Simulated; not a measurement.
# Ni2F4, HSE06: a self-consistent calculation at fixed positions

Program: an electronic-structure code (development build), plane waves with its own PAW datasets. The cell is strained, with displaced atoms. It was generated, and needn't be a real material.

## Input

Lengths are in Å, energies in eV and positions fractional. Keys for the starting density, mixing and convergence are left out.

```yaml
crystal:
  lattice:
    - [4.771298, 0.194127, -0.124775]
    - [0.194127, 4.493422, -0.041435]
    - [-0.082732, -0.027474, 3.117449]
  atoms:
    - { symbol: Ni, position: [0.988695, 0.96742, 0.01961] }
    - { symbol: Ni, position: [0.530885, 0.50256, 0.50578] }
    - { symbol: F, position: [0.237484, 0.282892, 0.934619] }
    - { symbol: F, position: [0.179912, 0.817753, 0.441055] }
    - { symbol: F, position: [0.73991, 0.684122, 0.003079] }
    - { symbol: F, position: [0.777861, 0.179821, 0.482033] }
kpoints:
  mp_grid: { grid: [2, 3, 4], shift: [0, 0, 0] }
magnetization:
  spin_polarized: false
scf:
  occupations: { method: fermi_dirac, width: 0.0587 }
hamiltonian:
  pseudopotentials: { kind: paw }
  xc: hse06
total_charge: -2
basis:
  ecutwfc: 420
```

## Result

The hybrid ran on the mesh above. Its free energy and density were then corrected to a 4×4×6 mesh, by adding the change that a PBE run showed between the two meshes.

- Free energy: -14887.3409 eV per cell, -2481.2235 eV per atom (its zero depends on the PAW datasets)
- Valence electrons: 66
- k-points at the start of the run: 14
- Spin: not polarised

Electrons near each atom are the smooth valence density's integral over a sphere (radii in Å: Ni 1.38, F 0.96). The spheres may overlap, only waves up to 11 Å⁻¹ are summed, and the values aren't ionic charges.

| Atom | Electrons |
|---|---|
| Ni 1 | 19.14 |
| Ni 2 | 18.21 |
| F 3 | 6.81 |
| F 4 | 6.95 |
| F 5 | 6.88 |
| F 6 | 6.90 |

Long-wave Fourier components of the smooth valence density, as its integral over the cell times exp(-iG·r), in electrons:

| h k l | d, Å | Re | Im |
|---|---|---|---|
| 1 0 0 | 4.754 | 4.09 | 4.66 |
| 0 1 0 | 4.481 | 0.98 | 3.00 |
| 1 1 0 | 3.405 | 28.5 | 0.63 |
| 1 -1 0 | 3.134 | 30.2 | -5.76 |
| 0 0 1 | 3.114 | -0.17 | -1.72 |
| 1 0 -1 | 2.669 | 21.6 | 0.85 |
| 0 1 -1 | 2.575 | 14.6 | 6.08 |
| 1 0 1 | 2.545 | 23.2 | -4.54 |
| 0 1 1 | 2.540 | 21.3 | -0.67 |
| 2 0 0 | 2.377 | 6.43 | -6.30 |
| 1 1 -1 | 2.355 | -18.0 | 7.90 |
| 1 1 1 | 2.245 | -16.5 | -1.96 |
| 0 2 0 | 2.241 | 9.39 | 2.69 |
| 1 -1 -1 | 2.235 | 15.8 | -1.34 |

This state isn't known to be the ground state.
